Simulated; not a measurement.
# Cd2Rh2S4Rb2, a composed functional +U: a self-consistent calculation at fixed positions

Program: an electronic-structure code (development build), plane waves with its own PAW datasets. The cell is a known structure type with other elements put in, then strained and with its atoms displaced. It was generated, and needn't be a real material.

## Input

Lengths are in Å, energies in eV and positions fractional. Keys for the starting density, mixing and convergence are left out.

```yaml
crystal:
  lattice:
    - [6.14125, 0.019318, -0.0776]
    - [3.050003, -6.687295, 0.052264]
    - [0.07116, 0.078228, -5.746044]
  atoms:
    - { symbol: Cd, position: [0.743167, 0.003931, 0.502127] }
    - { symbol: Cd, position: [0.247275, 0.996526, 0.502493] }
    - { symbol: Rh, position: [0.502141, 0.996954, 0.994441] }
    - { symbol: Rh, position: [0.005654, 0.995191, 0.99723] }
    - { symbol: S, position: [0.61298, 0.779762, 0.708174] }
    - { symbol: S, position: [0.884625, 0.217206, 0.710525] }
    - { symbol: S, position: [0.392788, 0.211497, 0.28347] }
    - { symbol: S, position: [0.110281, 0.777271, 0.288277] }
    - { symbol: Rb, position: [0.245264, 0.496638, 0.767512] }
    - { symbol: Rb, position: [0.747659, 0.501264, 0.228909] }
kpoints:
  mp_grid: { grid: [3, 3, 3], shift: [0.5, 0.0, 0.5] }
magnetization:
  spin_polarized: false
scf:
  occupations: { method: fermi_dirac, width: 0.0345 }
  lower_state_search: "off"
hamiltonian:
  pseudopotentials: { kind: paw }
  xc: { exchange: { b88: 0.76, slater: 0.24 }, correlation: pbe }
  hubbard:
    projectors: all-electron-ortho-atomic
    sites: [{ species: Rh, l: d, u_eff: 2.63 }]
basis:
  ecutwfc: 420
```

## Result

- Free energy: -39252.5994 eV per cell, -3925.2599 eV per atom (its zero depends on the PAW datasets)
- Energy extrapolated to zero smearing: -39252.5802 eV per cell
- Valence electrons: 116
- k-points at the start of the run: 14
- Spin: not polarised

Electrons near each atom are the smooth valence density's integral over a sphere (radii in Å: Cd 1.40, Rh 1.40, S 1.32, Rb 1.40). The spheres may overlap, only waves up to 11 Å⁻¹ are summed, and the values aren't ionic charges.

| Atom | Electrons |
|---|---|
| Cd 1 | 19.02 |
| Cd 2 | 18.99 |
| Rh 3 | 16.47 |
| Rh 4 | 16.30 |
| S 5 | 5.53 |
| S 6 | 5.50 |
| S 7 | 5.53 |
| S 8 | 5.47 |
| Rb 9 | 7.46 |
| Rb 10 | 7.46 |

Eigenvalues of the Hubbard occupation matrices (for one spin):

- Rh 3 4d: 0.63 0.81 0.88 0.94 0.98
- Rh 4 4d: 0.56 0.87 0.91 0.95 0.98

Long-wave Fourier components of the smooth valence density, as its integral over the cell times exp(-iG·r), in electrons:

| h k l | d, Å | Re | Im |
|---|---|---|---|
| 0 1 0 | 6.695 | 56.5 | 0.71 |
| 0 0 1 | 5.743 | -8.43 | 1.24 |
| 1 0 0 | 5.593 | -0.43 | -0.10 |
| 1 1 0 | 5.569 | 0.02 | 0.02 |
| 0 1 -1 | 4.419 | -7.76 | -0.57 |
| 0 1 1 | 4.302 | -7.25 | 1.59 |
| 1 0 1 | 4.077 | 1.94 | -0.29 |
| 1 1 1 | 4.021 | -2.23 | -0.49 |
| 1 1 -1 | 3.976 | 1.47 | 0.13 |
| 1 0 -1 | 3.941 | -1.20 | -0.39 |
| 1 -1 0 | 3.620 | -1.32 | -0.58 |
| 1 2 0 | 3.600 | 1.15 | -0.01 |
| 0 2 0 | 3.348 | 49.8 | 0.67 |
| 1 -1 1 | 3.114 | -16.9 | -0.69 |

This state isn't known to be the ground state.
